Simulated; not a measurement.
# O6YbSrRe, a composed functional +U: a self-consistent calculation at fixed positions

Program: an electronic-structure code (development build), plane waves with its own PAW datasets. The cell is a crystal's, with a point defect. It was generated, and needn't be a real material.

## Input

Lengths are in Å, energies in eV and positions fractional. Keys for the starting density, mixing and convergence are left out.

```yaml
crystal:
  lattice:
    - [0.027405, 4.20851, 4.14432]
    - [4.02069, 0.096678, 4.075048]
    - [4.154285, 4.272832, -0.036917]
  atoms:
    - { symbol: O, position: [0.750268, 0.255808, 0.252273] }
    - { symbol: O, position: [0.258709, 0.746241, 0.231901] }
    - { symbol: O, position: [0.25724, 0.74461, 0.752325] }
    - { symbol: O, position: [0.75681, 0.245131, 0.747952] }
    - { symbol: O, position: [0.249888, 0.254812, 0.752373] }
    - { symbol: O, position: [0.747246, 0.74738, 0.262183] }
    - { symbol: Yb, position: [0.497864, 0.504989, 0.510112] }
    - { symbol: Sr, position: [0.256949, 0.249801, 0.249791] }
    - { symbol: Re, position: [0.988204, 0.989301, 0.018728] }
kpoints:
  mp_grid: { grid: [4, 4, 4], shift: [0.0, 0.0, 0.0] }
magnetization:
  spin_polarized: false
scf:
  occupations: { method: fermi_dirac }
hamiltonian:
  pseudopotentials: { kind: paw }
  xc: { exchange: pbe, correlation: lyp }
  hubbard:
    projectors: all-electron-ortho-atomic
    sites: [{ species: Yb, l: f, u_eff: 3.05 }]
basis:
  ecutwfc: 420
```

## Result

- Free energy: -31594.0957 eV per cell, -3510.4551 eV per atom (its zero depends on the PAW datasets)
- Energy extrapolated to zero smearing: -31593.9996 eV per cell
- Valence electrons: 85
- k-points at the start of the run: 36
- Spin: not polarised

Electrons near each atom are the smooth valence density's integral over a sphere (radii in Å: O 0.95, Yb 1.40, Sr 1.40, Re 1.40). The spheres may overlap, only waves up to 11 Å⁻¹ are summed, and the values aren't ionic charges.

| Atom | Electrons |
|---|---|
| O 1 | 5.63 |
| O 2 | 5.61 |
| O 3 | 5.67 |
| O 4 | 5.60 |
| O 5 | 5.59 |
| O 6 | 5.68 |
| Yb 7 | 22.86 |
| Sr 8 | 7.93 |
| Re 9 | 13.47 |

Eigenvalues of the Hubbard occupation matrices (for one spin):

- Yb 7 4f: 0.72 0.96 0.97 0.98 0.98 0.99 1.00

Long-wave Fourier components of the smooth valence density, as its integral over the cell times exp(-iG·r), in electrons:

| h k l | d, Å | Re | Im |
|---|---|---|---|
| 0 0 1 | 4.860 | -8.69 | -6.74 |
| 1 1 1 | 4.801 | -8.24 | 8.66 |
| 1 0 0 | 4.760 | -9.61 | -6.22 |
| 0 1 0 | 4.654 | -9.49 | -5.32 |
| 1 0 1 | 4.190 | 33.6 | -2.08 |
| 1 1 0 | 4.127 | 33.3 | 0.87 |
| 0 1 1 | 4.071 | 33.1 | -1.77 |
| 1 1 2 | 2.978 | 19.6 | -4.54 |
| 2 1 1 | 2.953 | 19.5 | -0.92 |
| 1 0 -1 | 2.937 | 19.3 | 1.15 |
| 0 1 -1 | 2.928 | 19.4 | 2.05 |
| 1 -1 0 | 2.864 | 19.1 | 1.57 |
| 1 2 1 | 2.861 | 18.9 | 0.11 |
| 1 0 2 | 2.544 | -8.98 | 4.27 |

This state isn't known to be the ground state.
